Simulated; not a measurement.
# PLa2, r2SCAN: a self-consistent calculation at fixed positions

Program: an electronic-structure code (development build), plane waves with its own PAW datasets. The cell is a known structure type with other elements put in, at an estimated volume. It was generated, and needn't be a real material.

## Input

Lengths are in Å, energies in eV and positions fractional. Keys for the starting density, mixing and convergence are left out.

```yaml
crystal:
  lattice:
    - [0.0, 3.415118, 3.415118]
    - [3.415118, 0.0, 3.415118]
    - [3.415118, 3.415118, 0.0]
  atoms:
    - { symbol: P, position: [0.0, 0.0, 0.0] }
    - { symbol: La, position: [0.25, 0.25, 0.25] }
    - { symbol: La, position: [0.75, 0.75, 0.75] }
kpoints:
  mp_grid: { grid: [5, 5, 5], shift: [0.0, 0.0, 0.0] }
magnetization:
  spin_polarized: false
scf:
  occupations: { method: cold, width: 0.1258 }
  lower_state_search: "off"
hamiltonian:
  pseudopotentials: { kind: paw }
  xc: r2scan
basis:
  ecutwfc: 500
```

## Result

- Free energy: -13291.5635 eV per cell, -4430.5212 eV per atom (its zero depends on the PAW datasets)
- Energy extrapolated to zero smearing: -13291.5587 eV per cell
- Valence electrons: 27
- k-points at the start of the run: 10
- Spin: not polarised

Electrons near each atom are the smooth valence density's integral over a sphere (radii in Å: P 1.39, La 1.40). The spheres may overlap, only waves up to 11 Å⁻¹ are summed, and the values aren't ionic charges.

| Atom | Electrons |
|---|---|
| P 1 | 4.75 |
| La 2 | 8.38 |
| La 3 | 8.38 |

Long-wave Fourier components of the smooth valence density, as its integral over the cell times exp(-iG·r), in electrons:

| h k l | d, Å | Re | Im |
|---|---|---|---|
| 0 0 1 | 3.943 | 2.87 | 0.00 |
| 0 1 0 | 3.943 | 2.87 | 0.00 |
| 1 0 0 | 3.943 | 2.87 | 0.00 |
| 1 1 1 | 3.943 | 2.87 | 0.00 |
| 0 1 1 | 3.415 | -7.31 | 0.00 |
| 1 0 1 | 3.415 | -7.31 | 0.00 |
| 1 1 0 | 3.415 | -7.31 | 0.00 |
| 1 2 1 | 2.415 | 6.00 | 0.00 |
| 2 1 1 | 2.415 | 6.00 | 0.00 |
| 0 1 -1 | 2.415 | 6.00 | 0.00 |
| 1 0 -1 | 2.415 | 6.00 | 0.00 |
| 1 1 2 | 2.415 | 6.00 | 0.00 |
| 1 -1 0 | 2.415 | 6.00 | 0.00 |
| 0 1 2 | 2.059 | 0.28 | 0.00 |

This state isn't known to be the ground state.
